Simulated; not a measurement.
# Ge2Mn6C2, a composed functional: a self-consistent calculation at fixed positions

Program: an electronic-structure code (development build), plane waves with its own PAW datasets. The cell matches entry 1534293 of the Crystallography Open Database, at 1.021 times its volume per atom.

## Input

Lengths are in Å, energies in eV and positions fractional. Keys for the starting density, mixing and convergence are left out.

```yaml
crystal:
  lattice:
    - [0.0, 5.417646, 0.0]
    - [5.417646, 0.0, 0.0]
    - [2.708823, 2.708823, -4.062227]
  atoms:
    - { symbol: Ge, position: [0.75, 0.25, 0.5] }
    - { symbol: Ge, position: [0.25, 0.75, 0.5] }
    - { symbol: Mn, position: [0.7, 0.2, 0.0] }
    - { symbol: Mn, position: [0.2, 0.3, 0.0] }
    - { symbol: Mn, position: [0.3, 0.8, 0.0] }
    - { symbol: Mn, position: [0.8, 0.7, 0.0] }
    - { symbol: C, position: [0.0, 0.0, 0.0] }
    - { symbol: C, position: [0.5, 0.5, 0.0] }
    - { symbol: Mn, position: [0.25, 0.25, 0.5] }
    - { symbol: Mn, position: [0.75, 0.75, 0.5] }
kpoints:
  mp_grid: { grid: [4, 4, 5], shift: [0.5, 0.5, 0.5] }
magnetization:
  spin_polarized: false
scf:
  occupations: { method: gaussian, width: 0.0306 }
  lower_state_search: "off"
hamiltonian:
  pseudopotentials: { kind: paw }
  xc: { exchange: r2scan, correlation: pbesol }
basis:
  ecutwfc: 500
```

## Result

- Free energy: -32564.3368 eV per cell, -3256.4337 eV per atom (its zero depends on the PAW datasets)
- Energy extrapolated to zero smearing: -32564.3298 eV per cell
- Valence electrons: 126
- k-points at the start of the run: 26
- Spin: not polarised

Electrons near each atom are the smooth valence density's integral over a sphere (radii in Å: Ge 1.40, Mn 1.40, C 1.06). The spheres may overlap, only waves up to 11 Å⁻¹ are summed, and the values aren't ionic charges.

| Atom | Electrons |
|---|---|
| Ge 1 | 13.11 |
| Ge 2 | 13.11 |
| Mn 3 | 15.04 |
| Mn 4 | 15.04 |
| Mn 5 | 15.04 |
| Mn 6 | 15.04 |
| C 7 | 4.21 |
| C 8 | 4.21 |
| Mn 9 | 14.85 |
| Mn 10 | 14.85 |

Long-wave Fourier components of the smooth valence density, as its integral over the cell times exp(-iG·r), in electrons:

| h k l | d, Å | Re | Im |
|---|---|---|---|
| 0 0 1 | 4.062 | 7.84 | 0.00 |
| 1 1 1 | 3.831 | 3.04 | 0.00 |
| 1 -1 0 | 3.831 | 3.05 | 0.00 |
| 1 1 0 | 2.787 | -0.81 | 0.00 |
| 1 1 2 | 2.787 | -0.80 | 0.00 |
| 1 -1 1 | 2.787 | -0.80 | 0.00 |
| 1 -1 -1 | 2.787 | -0.80 | 0.00 |
| 0 2 1 | 2.709 | 10.4 | 0.00 |
| 2 0 1 | 2.709 | 10.4 | 0.00 |
| 1 2 1 | 2.322 | 19.3 | 0.00 |
| 1 2 2 | 2.322 | 19.3 | 0.00 |
| 1 -2 0 | 2.322 | -19.3 | 0.00 |
| 1 -2 -1 | 2.322 | -19.3 | 0.00 |
| 2 1 1 | 2.322 | -19.3 | 0.00 |

This state isn't known to be the ground state.
